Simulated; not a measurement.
# Tl2Cl, PBE: a self-consistent calculation at fixed positions

Program: an electronic-structure code (development build), plane waves with its own PAW datasets. The cell is a crystal's, with a point defect. It was generated, and needn't be a real material.

## Input

Lengths are in Å, energies in eV and positions fractional. Keys for the starting density, mixing and convergence are left out.

```yaml
crystal:
  lattice:
    - [3.870182, 0.00815, -3.856128]
    - [0.003927, 3.853275, -0.004222]
    - [3.862452, -0.000295, 3.848399]
  atoms:
    - { symbol: Tl, position: [0.990667, 0.062577, 0.028414] }
    - { symbol: Tl, position: [0.46636, 0.002011, 0.495101] }
    - { symbol: Cl, position: [0.523612, 0.448683, 0.060581] }
kpoints:
  mp_grid: { grid: [4, 5, 4], shift: [0.0, 0.5, 0.5] }
magnetization:
  spin_polarized: false
scf:
  occupations: { method: fermi_dirac, width: 0.0416 }
  lower_state_search: "off"
hamiltonian:
  pseudopotentials: { kind: paw }
  xc: pbe
basis:
  ecutwfc: 420
```

## Result

- Free energy: -23969.1344 eV per cell, -7989.7115 eV per atom (its zero depends on the PAW datasets)
- Energy extrapolated to zero smearing: -23969.1317 eV per cell
- Valence electrons: 33
- k-points at the start of the run: 40
- Spin: not polarised

Electrons near each atom are the smooth valence density's integral over a sphere (radii in Å: Tl 1.40, Cl 1.28). The spheres may overlap, only waves up to 11 Å⁻¹ are summed, and the values aren't ionic charges.

| Atom | Electrons |
|---|---|
| Tl 1 | 11.14 |
| Tl 2 | 11.14 |
| Cl 3 | 6.16 |

Long-wave Fourier components of the smooth valence density, as its integral over the cell times exp(-iG·r), in electrons:

| h k l | d, Å | Re | Im |
|---|---|---|---|
| 1 0 0 | 5.463 | -5.43 | -0.72 |
| 0 0 1 | 5.452 | 5.14 | -4.28 |
| 1 0 1 | 3.866 | 12.8 | 3.37 |
| 0 1 0 | 3.853 | 12.1 | -4.86 |
| 1 0 -1 | 3.852 | 12.2 | 2.47 |
| 1 1 0 | 3.153 | 3.49 | -3.18 |
| 0 1 -1 | 3.147 | -3.07 | -3.68 |
| 0 1 1 | 3.147 | -4.95 | -3.82 |
| 1 -1 0 | 3.144 | 2.84 | -0.18 |
| 1 1 1 | 2.732 | 14.5 | -2.27 |
| 2 0 0 | 2.732 | 14.7 | 2.36 |
| 1 1 -1 | 2.727 | 14.8 | 1.70 |
| 1 -1 1 | 2.727 | 14.0 | 0.91 |
| 0 0 2 | 2.726 | 14.2 | -3.89 |

This state isn't known to be the ground state.
